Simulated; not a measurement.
# S6Tl6B2, LDA: a self-consistent calculation at fixed positions

Program: an electronic-structure code (development build), plane waves with its own PAW datasets. The cell is a crystal's, with a point defect. It was generated, and needn't be a real material.

## Input

Lengths are in Å, energies in eV and positions fractional. Keys for the starting density, mixing and convergence are left out.

```yaml
crystal:
  lattice:
    - [5.441003, 0.004889, -0.012359]
    - [0.00871, 9.742137, -0.020396]
    - [-0.960615, -0.014776, 6.658171]
  atoms:
    - { symbol: S, position: [0.680274, 0.254374, 0.439986] }
    - { symbol: Tl, position: [0.304097, 0.746545, 0.556764] }
    - { symbol: Tl, position: [0.742073, 0.555186, 0.335399] }
    - { symbol: Tl, position: [0.266869, 0.058557, 0.67701] }
    - { symbol: S, position: [0.280659, 0.444353, 0.666446] }
    - { symbol: Tl, position: [0.715022, 0.9438, 0.331938] }
    - { symbol: B, position: [0.394835, 0.246867, 0.266743] }
    - { symbol: B, position: [0.61404, 0.751789, 0.744003] }
    - { symbol: S, position: [0.243187, 0.090084, 0.168702] }
    - { symbol: S, position: [0.740343, 0.58051, 0.825846] }
    - { symbol: S, position: [0.762054, 0.91085, 0.817806] }
    - { symbol: S, position: [0.241009, 0.422268, 0.163715] }
    - { symbol: Tl, position: [0.841476, 0.249798, 0.974985] }
    - { symbol: Tl, position: [0.188776, 0.759493, 0.02403] }
kpoints:
  mp_grid: { grid: [4, 2, 3], shift: [0.0, 0.5, 0.5] }
magnetization:
  spin_polarized: false
scf:
  occupations: { method: fermi_dirac, width: 0.0324 }
  lower_state_search: "off"
hamiltonian:
  pseudopotentials: { kind: paw }
  xc: lda
basis:
  ecutwfc: 420
```

## Result

- Free energy: -72395.0312 eV per cell, -5171.0737 eV per atom (its zero depends on the PAW datasets)
- Energy extrapolated to zero smearing: -72395.0161 eV per cell
- Valence electrons: 120
- k-points at the start of the run: 12
- Spin: not polarised

Electrons near each atom are the smooth valence density's integral over a sphere (radii in Å: S 1.32, Tl 1.40, B 1.15). The spheres may overlap, only waves up to 11 Å⁻¹ are summed, and the values aren't ionic charges.

| Atom | Electrons |
|---|---|
| S 1 | 5.35 |
| Tl 2 | 11.49 |
| Tl 3 | 11.14 |
| Tl 4 | 11.15 |
| S 5 | 4.88 |
| Tl 6 | 11.17 |
| B 7 | 3.13 |
| B 8 | 3.35 |
| S 9 | 5.42 |
| S 10 | 5.24 |
| S 11 | 5.42 |
| S 12 | 5.20 |
| Tl 13 | 11.17 |
| Tl 14 | 11.17 |

Long-wave Fourier components of the smooth valence density, as the integral over the cell of the density times exp(-iG·r), in electrons:

| h k l | d, Å | Re | Im |
|---|---|---|---|
| 0 1 0 | 9.742 | 5.95 | 8.53 |
| 0 0 1 | 6.656 | -2.68 | -2.42 |
| 0 1 -1 | 5.506 | 2.87 | -11.4 |
| 0 1 1 | 5.485 | -5.56 | -2.01 |
| 1 0 0 | 5.383 | -3.69 | -0.81 |
| 0 2 0 | 4.871 | -3.91 | -2.83 |
| 1 1 0 | 4.714 | 6.38 | -8.99 |
| 1 -1 0 | 4.710 | -8.37 | -2.20 |
| 1 0 -1 | 4.518 | 2.91 | 0.21 |
| 1 1 -1 | 4.105 | -1.40 | -2.77 |
| 1 -1 -1 | 4.093 | -4.79 | 3.00 |
| 0 2 -1 | 3.939 | -15.8 | 7.50 |
| 0 2 1 | 3.923 | -9.94 | -2.53 |
| 1 0 1 | 3.917 | 26.4 | 0.46 |

This state isn't known to be the ground state.
